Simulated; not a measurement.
# Al2Se2, a composed functional: a self-consistent calculation at fixed positions

Program: an electronic-structure code (development build), plane waves with its own PAW datasets. The cell is a known structure type with other elements put in, then strained and with its atoms displaced. It was generated, and needn't be a real material.

## Input

Lengths are in Å, energies in eV and positions fractional. Keys for the starting density, mixing and convergence are left out.

```yaml
crystal:
  lattice:
    - [3.821956, -0.009269, 0.049263]
    - [-1.919005, 3.131587, -0.133897]
    - [0.072068, -0.184575, 5.722246]
  atoms:
    - { symbol: Al, position: [0.950283, 0.972616, 0.988774] }
    - { symbol: Al, position: [0.990662, 0.991266, 0.479358] }
    - { symbol: Se, position: [0.302117, 0.634856, 0.25906] }
    - { symbol: Se, position: [0.640766, 0.382486, 0.776076] }
kpoints:
  mp_grid: { grid: [6, 6, 3], shift: [0.5, 0.0, 0.5] }
magnetization:
  spin_polarized: false
scf:
  occupations: { method: fermi_dirac, width: 0.0678 }
  lower_state_search: "off"
hamiltonian:
  pseudopotentials: { kind: paw }
  xc: { exchange: r2scan, correlation: pbe }
basis:
  ecutwfc: 500
```

## Result

- Free energy: -12035.9750 eV per cell, -3008.9938 eV per atom (its zero depends on the PAW datasets)
- Energy extrapolated to zero smearing: -12035.9579 eV per cell
- Valence electrons: 38
- k-points at the start of the run: 54
- Spin: not polarised

Electrons near each atom are the smooth valence density's integral over a sphere (radii in Å: Al 1.40, Se 1.40). The spheres may overlap, only waves up to 11 Å⁻¹ are summed, and the values aren't ionic charges.

| Atom | Electrons |
|---|---|
| Al 1 | 2.51 |
| Al 2 | 2.27 |
| Se 3 | 15.42 |
| Se 4 | 15.45 |

Long-wave Fourier components of the smooth valence density, as its integral over the cell times exp(-iG·r), in electrons:

| h k l | d, Å | Re | Im |
|---|---|---|---|
| 0 0 1 | 5.711 | 1.51 | -0.27 |
| 1 -1 0 | 3.265 | -4.95 | -1.43 |
| 1 0 0 | 3.254 | -9.67 | -1.72 |
| 0 1 0 | 3.122 | -14.6 | 1.01 |
| 1 -1 1 | 2.906 | 20.0 | 2.48 |
| 0 0 2 | 2.856 | -19.7 | 4.76 |
| 1 0 -1 | 2.844 | 17.1 | 5.24 |
| 0 1 -1 | 2.820 | -15.7 | -0.76 |
| 1 0 1 | 2.811 | -18.8 | -1.23 |
| 1 -1 -1 | 2.768 | -18.9 | -6.78 |
| 0 1 1 | 2.665 | 13.3 | -2.22 |
| 1 -1 2 | 2.212 | 6.52 | 0.05 |
| 0 1 -2 | 2.181 | 10.3 | 1.81 |
| 1 0 -2 | 2.161 | 8.75 | 3.79 |

This state isn't known to be the ground state.
